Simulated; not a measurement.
# Sb, PBE: a self-consistent calculation at fixed positions

Program: an electronic-structure code (development build), plane waves with its own PAW datasets. The system is an isolated atom, molecule or cluster in a periodic box.

## Input

Lengths are in Å, energies in eV and positions fractional. Keys for the starting density, mixing and convergence are left out.

```yaml
crystal:
  lattice:
    - [10.747279, 0.0, 0.0]
    - [0.0, 9.094626, 0.0]
    - [0.0, 0.0, 10.793201]
  atoms:
    - { symbol: Sb, position: [0.705836, 0.500983, 0.271579] }
kpoints:
  mp_grid: { grid: [1, 1, 1], shift: [0.0, 0.0, 0.0] }
magnetization:
  spin_polarized: false
scf:
  occupations: { method: fermi_dirac, width: 0.0679 }
  lower_state_search: "off"
hamiltonian:
  pseudopotentials: { kind: paw }
  xc: pbe
basis:
  ecutwfc: 420
```

## Result

- Free energy: -6480.6388 eV per cell, -6480.6388 eV per atom (its zero depends on the PAW datasets)
- Energy extrapolated to zero smearing: -6480.4976 eV per cell
- Valence electrons: 15
- k-points at the start of the run: 1
- Spin: not polarised

Electrons near each atom are the smooth valence density's integral over a sphere (radii in Å: Sb 1.40). The spheres may overlap, only waves up to 11 Å⁻¹ are summed, and the values aren't ionic charges.

| Atom | Electrons |
|---|---|
| Sb 1 | 12.79 |

Long-wave Fourier components of the smooth valence density, as its integral over the cell times exp(-iG·r), in electrons:

| h k l | d, Å | Re | Im |
|---|---|---|---|
| 0 0 1 | 10.793 | -1.92 | -14.1 |
| 1 0 0 | 10.747 | -3.89 | 13.7 |
| 0 1 0 | 9.095 | -13.9 | 0.09 |
| 1 0 1 | 7.616 | 13.4 | 1.91 |
| 1 0 -1 | 7.616 | -12.4 | -5.42 |
| 0 1 1 | 6.955 | 1.87 | 13.1 |
| 0 1 -1 | 6.955 | 1.71 | -13.1 |
| 1 1 0 | 6.942 | 3.55 | -12.7 |
| 1 -1 0 | 6.942 | 3.70 | -12.7 |
| 1 1 1 | 5.839 | -12.5 | -1.71 |
| 1 1 -1 | 5.839 | 11.6 | 4.99 |
| 1 -1 1 | 5.839 | -12.5 | -1.86 |
| 1 -1 -1 | 5.839 | 11.5 | 5.14 |
| 0 0 2 | 5.397 | -11.8 | 3.29 |

This state isn't known to be the ground state.
